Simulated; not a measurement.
# O2Np2I2, PBE: a self-consistent calculation at fixed positions

Program: an electronic-structure code (development build), plane waves with its own PAW datasets. The cell matches entry 4031410 of the Crystallography Open Database, at 1.013 times its volume per atom.

## Input

Lengths are in Å, energies in eV and positions fractional. Keys for the starting density, mixing and convergence are left out.

```yaml
crystal:
  lattice:
    - [4.067988, 0.0, 0.0]
    - [0.0, 4.067988, 0.0]
    - [0.0, 0.0, 9.23155]
  atoms:
    - { symbol: O, position: [0.0, 0.0, 0.0] }
    - { symbol: O, position: [0.5, 0.5, 0.0] }
    - { symbol: Np, position: [0.0, 0.5, 0.1311] }
    - { symbol: Np, position: [0.5, 0.0, 0.8689] }
    - { symbol: I, position: [0.0, 0.5, 0.6699] }
    - { symbol: I, position: [0.5, 0.0, 0.3301] }
kpoints:
  mp_grid: { grid: [5, 5, 2], shift: [0.0, 0.0, 0.5] }
magnetization:
  spin_polarized: false
scf:
  occupations: { method: fermi_dirac }
  lower_state_search: "off"
hamiltonian:
  pseudopotentials: { kind: paw }
  xc: pbe
basis:
  ecutwfc: 420
```

## Result

- Free energy: -45294.9131 eV per cell, -7549.1522 eV per atom (its zero depends on the PAW datasets)
- Energy extrapolated to zero smearing: -45294.4395 eV per cell
- Valence electrons: 76
- k-points at the start of the run: 6
- Spin: not polarised

Electrons near each atom are the smooth valence density's integral over a sphere (radii in Å: O 0.95, Np 1.40, I 1.40). The spheres may overlap, only waves up to 11 Å⁻¹ are summed, and the values aren't ionic charges.

| Atom | Electrons |
|---|---|
| O 1 | 5.69 |
| O 2 | 5.69 |
| Np 3 | 12.07 |
| Np 4 | 12.07 |
| I 5 | 15.11 |
| I 6 | 15.11 |

Long-wave Fourier components of the smooth valence density, as the integral over the cell of the density times exp(-iG·r), in electrons:

| h k l | d, Å | Re | Im |
|---|---|---|---|
| 0 0 1 | 9.232 | 14.6 | 0.00 |
| 0 0 2 | 4.616 | -5.08 | 0.00 |
| 0 1 1 | 3.723 | 0.00 | -8.51 |
| 0 1 -1 | 3.723 | 0.00 | 8.51 |
| 1 0 1 | 3.723 | 0.00 | 8.51 |
| 1 0 -1 | 3.723 | 0.00 | -8.51 |
| 0 0 3 | 3.077 | 18.9 | 0.00 |
| 0 1 2 | 3.052 | 0.00 | 30.8 |
| 0 1 -2 | 3.052 | 0.00 | -30.8 |
| 1 0 2 | 3.052 | 0.00 | -30.8 |
| 1 0 -2 | 3.052 | 0.00 | 30.8 |
| 1 1 0 | 2.877 | -23.0 | 0.00 |
| 1 -1 0 | 2.877 | -23.0 | 0.00 |
| 1 1 1 | 2.746 | 9.58 | 0.00 |

This state isn't known to be the ground state.
